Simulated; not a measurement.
# Au4P8Ba2, r2SCAN: a self-consistent calculation at fixed positions

Program: an electronic-structure code (development build), plane waves with its own PAW datasets. The cell is a crystal's, with a point defect. It was generated, and needn't be a real material.

## Input

Lengths are in Å, energies in eV and positions fractional. Keys for the starting density, mixing and convergence are left out.

```yaml
crystal:
  lattice:
    - [-3.289605, 4.460836, 0.063796]
    - [3.124705, 0.035964, 10.79847]
    - [3.206193, 4.399529, -0.009713]
  atoms:
    - { symbol: Au, position: [0.287983, 0.574157, 0.964173] }
    - { symbol: Au, position: [0.956656, 0.919999, 0.295595] }
    - { symbol: P, position: [0.712485, 0.425433, 0.038] }
    - { symbol: Au, position: [0.032028, 0.078061, 0.711465] }
    - { symbol: Ba, position: [0.127992, 0.246873, 0.122495] }
    - { symbol: Ba, position: [0.875025, 0.751834, 0.884258] }
    - { symbol: Au, position: [0.111831, 0.59454, 0.409086] }
    - { symbol: P, position: [0.484673, 0.596383, 0.491875] }
    - { symbol: P, position: [0.504387, 0.903228, 0.477144] }
    - { symbol: P, position: [0.389495, 0.901139, 0.112413] }
    - { symbol: P, position: [0.881354, 0.402075, 0.603327] }
    - { symbol: P, position: [0.528852, 0.407597, 0.486128] }
    - { symbol: P, position: [0.512798, 0.093982, 0.506969] }
    - { symbol: P, position: [0.593826, 0.099407, 0.879648] }
kpoints:
  mp_grid: { grid: [4, 2, 4], shift: [0.0, 0.5, 0.0] }
magnetization:
  spin_polarized: false
scf:
  occupations: { method: fermi_dirac }
  lower_state_search: "off"
hamiltonian:
  pseudopotentials: { kind: paw }
  xc: r2scan
basis:
  ecutwfc: 500
```

## Result

- Free energy: -70660.2731 eV per cell, -5047.1624 eV per atom (its zero depends on the PAW datasets)
- Energy extrapolated to zero smearing: -70660.1905 eV per cell
- Valence electrons: 136
- k-points at the start of the run: 16
- Spin: not polarised

Electrons near each atom are the smooth valence density's integral over a sphere (radii in Å: Au 1.40, P 1.39, Ba 1.40). The spheres may overlap, only waves up to 11 Å⁻¹ are summed, and the values aren't ionic charges.

| Atom | Electrons |
|---|---|
| Au 1 | 18.02 |
| Au 2 | 18.03 |
| P 3 | 4.47 |
| Au 4 | 17.94 |
| Ba 5 | 7.34 |
| Ba 6 | 7.35 |
| Au 7 | 18.26 |
| P 8 | 4.86 |
| P 9 | 4.80 |
| P 10 | 4.70 |
| P 11 | 4.75 |
| P 12 | 4.74 |
| P 13 | 4.74 |
| P 14 | 4.71 |

Long-wave Fourier components of the smooth valence density, as its integral over the cell times exp(-iG·r), in electrons:

| h k l | d, Å | Re | Im |
|---|---|---|---|
| 0 1 0 | 10.833 | 0.49 | 14.0 |
| 0 2 0 | 5.416 | 30.9 | -21.6 |
| 1 0 0 | 5.164 | 30.5 | -18.5 |
| 1 -1 0 | 5.104 | 8.80 | 13.9 |
| 0 0 1 | 5.061 | -4.56 | -4.44 |
| 0 1 1 | 5.036 | 6.24 | 2.73 |
| 1 0 1 | 4.429 | -12.4 | -10.6 |
| 1 1 0 | 4.317 | 19.9 | 21.0 |
| 0 1 -1 | 4.237 | -18.8 | -3.79 |
| 1 -2 0 | 4.214 | 32.4 | -3.00 |
| 0 2 1 | 4.193 | 11.9 | -0.96 |
| 1 1 1 | 4.117 | 17.9 | 2.72 |
| 1 -1 1 | 4.083 | 0.10 | 14.4 |
| 0 3 0 | 3.611 | 0.90 | 21.8 |

This state isn't known to be the ground state.
